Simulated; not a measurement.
# Ni2F4, PBE +U: a self-consistent calculation at fixed positions

Program: an electronic-structure code (development build), plane waves with its own PAW datasets. The cell is a known structure type with other elements put in, at an estimated volume. It was generated, and needn't be a real material.

## Input

Lengths are in Å, energies in eV and positions fractional. Keys for the starting density, mixing and convergence are left out.

```yaml
crystal:
  lattice:
    - [4.60368247, 0.0, 0.0]
    - [0.0, 4.60368247, 0.0]
    - [0.0, 0.0, 3.02623839]
  atoms:
    - { symbol: Ni, position: [0.0, 0.0, 0.0], spin: 2.0 }
    - { symbol: Ni, position: [0.5, 0.5, 0.5], spin: -2.0 }
    - { symbol: F, position: [0.304, 0.304, 0.0] }
    - { symbol: F, position: [0.696, 0.696, 0.0] }
    - { symbol: F, position: [0.804, 0.196, 0.5] }
    - { symbol: F, position: [0.196, 0.804, 0.5] }
kpoints:
  mp_grid: { grid: [4, 4, 6], shift: [0.5, 0.5, 0.5] }
magnetization:
  spin_polarized: true
scf:
  occupations: { method: fermi_dirac, width: 0.0351 }
hamiltonian:
  pseudopotentials: { kind: paw }
  xc: pbe
  hubbard:
    projectors: all-electron-ortho-atomic
    sites: [{ species: Ni, l: d, u_eff: 6.26 }]
basis:
  ecutwfc: 420
```

## Result

- Free energy: -14910.3387 eV per cell, -2485.0565 eV per atom (its zero depends on the PAW datasets)
- Energy extrapolated to zero smearing: -14910.3387 eV per cell
- Valence electrons: 64
- k-points at the start of the run: 18
- Spin: collinear
- Total spin moment of the cell: about 0.0 μB

Electrons near each atom are the smooth valence density's integral over a sphere (radii in Å: Ni 1.38, F 0.96). The spheres may overlap, only waves up to 11 Å⁻¹ are summed, and the values aren't ionic charges. The spin moments are the program's own, from other spheres that don't overlap.

| Atom | Electrons | Spin moment, μB |
|---|---|---|
| Ni 1 | 17.76 | 1.74 |
| Ni 2 | 17.76 | -1.74 |
| F 3 | 6.76 | -0.03 |
| F 4 | 6.76 | -0.03 |
| F 5 | 6.76 | 0.03 |
| F 6 | 6.76 | 0.03 |

Long-wave Fourier components of the smooth valence density, as its integral over the cell times exp(-iG·r), in electrons:

| h k l | d, Å | Re | Im |
|---|---|---|---|
| 1 1 0 | 3.255 | 30.2 | 0.00 |
| 1 -1 0 | 3.255 | 30.2 | 0.00 |
| 0 1 1 | 2.529 | 18.0 | 0.00 |
| 0 1 -1 | 2.529 | 18.0 | 0.00 |
| 1 0 1 | 2.529 | 18.0 | 0.00 |
| 1 0 -1 | 2.529 | 18.0 | 0.00 |
| 0 2 0 | 2.302 | 9.03 | 0.00 |
| 2 0 0 | 2.302 | 9.03 | 0.00 |
| 1 1 1 | 2.216 | -15.7 | 0.00 |
| 1 1 -1 | 2.216 | -15.7 | 0.00 |
| 1 -1 1 | 2.216 | 15.7 | 0.00 |
| 1 -1 -1 | 2.216 | 15.7 | 0.00 |
| 1 2 0 | 2.059 | 9.76 | 0.00 |
| 1 -2 0 | 2.059 | -9.76 | 0.00 |

This state isn't known to be the ground state.
